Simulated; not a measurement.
# Cd31Zn, a composed functional: a self-consistent calculation at fixed positions

Program: an electronic-structure code (development build), plane waves with its own PAW datasets. The cell is a crystal's, with a point defect. It was generated, and needn't be a real material.

## Input

Lengths are in Å, energies in eV and positions fractional. Keys for the starting density, mixing and convergence are left out.

```yaml
crystal:
  lattice:
    - [7.404841, 2.638869, -0.039044]
    - [1.499638, 7.777649, 5.579698]
    - [-1.553622, -2.599164, 11.182819]
  atoms:
    - { symbol: Cd, position: [0.365501, 0.129236, 0.053561] }
    - { symbol: Cd, position: [0.884916, 0.123835, 0.57086] }
    - { symbol: Cd, position: [0.954336, 0.251315, 0.001241] }
    - { symbol: Cd, position: [0.021088, 0.362245, 0.438386] }
    - { symbol: Cd, position: [0.125818, 0.628147, 0.30311] }
    - { symbol: Cd, position: [0.274596, 0.875671, 0.196279] }
    - { symbol: Cd, position: [0.451425, 0.242899, 0.497445] }
    - { symbol: Cd, position: [0.50462, 0.378374, 0.925769] }
    - { symbol: Cd, position: [0.599767, 0.496359, 0.378625] }
    - { symbol: Cd, position: [0.645444, 0.603625, 0.830924] }
    - { symbol: Cd, position: [0.694022, 0.745858, 0.239225] }
    - { symbol: Cd, position: [0.778506, 0.857052, 0.690935] }
    - { symbol: Cd, position: [0.856303, 0.976783, 0.134563] }
    - { symbol: Cd, position: [0.064551, 0.52194, 0.870357] }
    - { symbol: Cd, position: [0.219505, 0.738219, 0.756511] }
    - { symbol: Cd, position: [0.333246, 0.981306, 0.625571] }
    - { symbol: Zn, position: [0.670964, 0.009105, 0.358224] }
    - { symbol: Cd, position: [0.775122, 0.289652, 0.237704] }
    - { symbol: Cd, position: [0.90971, 0.513374, 0.117166] }
    - { symbol: Cd, position: [0.174628, 0.03533, 0.860641] }
    - { symbol: Cd, position: [0.233321, 0.121441, 0.309415] }
    - { symbol: Cd, position: [0.296291, 0.261255, 0.743126] }
    - { symbol: Cd, position: [0.33301, 0.407836, 0.17344] }
    - { symbol: Cd, position: [0.419989, 0.515749, 0.625821] }
    - { symbol: Cd, position: [0.480144, 0.628149, 0.051078] }
    - { symbol: Cd, position: [0.536161, 0.762641, 0.485083] }
    - { symbol: Cd, position: [0.721302, 0.137, 0.788843] }
    - { symbol: Cd, position: [0.849225, 0.406909, 0.672393] }
    - { symbol: Cd, position: [0.968821, 0.649171, 0.545884] }
    - { symbol: Cd, position: [0.045977, 0.76646, 0.993937] }
    - { symbol: Cd, position: [0.107, 0.888047, 0.421945] }
    - { symbol: Cd, position: [0.608856, 0.895415, 0.928151] }
kpoints:
  mp_grid: { grid: [3, 3, 2], shift: [0.0, 0.5, 0.5] }
magnetization:
  spin_polarized: false
scf:
  occupations: { method: fermi_dirac }
  lower_state_search: "off"
hamiltonian:
  pseudopotentials: { kind: paw }
  xc:
    exchange: { pbe: { weight: 1.0, kappa: 0.6, mu: 0.2391 } }
    correlation: lda
basis:
  ecutwfc: 420
```

## Result

- Free energy: -261223.9180 eV per cell, -8163.2474 eV per atom (its zero depends on the PAW datasets)
- Energy extrapolated to zero smearing: -261223.7858 eV per cell
- Valence electrons: 632
- k-points at the start of the run: 9
- Spin: not polarised

Electrons near each atom are the smooth valence density's integral over a sphere (radii in Å: Cd 1.40, Zn 1.40). The spheres may overlap, only waves up to 11 Å⁻¹ are summed, and the values aren't ionic charges.

| Atom | Electrons |
|---|---|
| Cd 1 | 18.79 |
| Cd 2 | 18.78 |
| Cd 3 | 18.82 |
| Cd 4 | 18.81 |
| Cd 5 | 18.81 |
| Cd 6 | 18.83 |
| Cd 7 | 18.76 |
| Cd 8 | 18.81 |
| Cd 9 | 18.81 |
| Cd 10 | 18.85 |
| Cd 11 | 18.81 |
| Cd 12 | 18.81 |
| Cd 13 | 18.80 |
| Cd 14 | 18.84 |
| Cd 15 | 18.83 |
| Cd 16 | 18.78 |
| Zn 17 | 11.06 |
| Cd 18 | 18.81 |
| Cd 19 | 18.82 |
| Cd 20 | 18.80 |
| Cd 21 | 18.80 |
| Cd 22 | 18.82 |
| Cd 23 | 18.79 |
| Cd 24 | 18.80 |
| Cd 25 | 18.84 |
| Cd 26 | 18.83 |
| Cd 27 | 18.79 |
| Cd 28 | 18.81 |
| Cd 29 | 18.78 |
| Cd 30 | 18.81 |
| Cd 31 | 18.79 |
| Cd 32 | 18.81 |

Long-wave Fourier components of the smooth valence density, as its integral over the cell times exp(-iG·r), in electrons:

| h k l | d, Å | Re | Im |
|---|---|---|---|
| 0 0 1 | 9.858 | 7.33 | 6.15 |
| 0 1 1 | 8.388 | 4.19 | 4.83 |
| 0 1 0 | 7.675 | -14.4 | 9.23 |
| 1 1 0 | 7.201 | 0.85 | -15.7 |
| 1 0 -1 | 6.912 | 3.40 | 8.66 |
| 1 0 0 | 6.518 | 4.93 | -6.92 |
| 1 1 1 | 5.830 | -15.7 | 4.63 |
| 1 1 -1 | 5.799 | 8.51 | 7.93 |
| 0 1 2 | 5.587 | -1.82 | -6.99 |
| 1 0 -2 | 5.069 | -8.82 | 4.03 |
| 0 1 -1 | 4.980 | -10.1 | -1.45 |
| 0 0 2 | 4.929 | -6.68 | -3.15 |
| 1 2 1 | 4.659 | -20.3 | 0.03 |
| 1 -1 -1 | 4.658 | 12.9 | 7.23 |

This state isn't known to be the ground state.
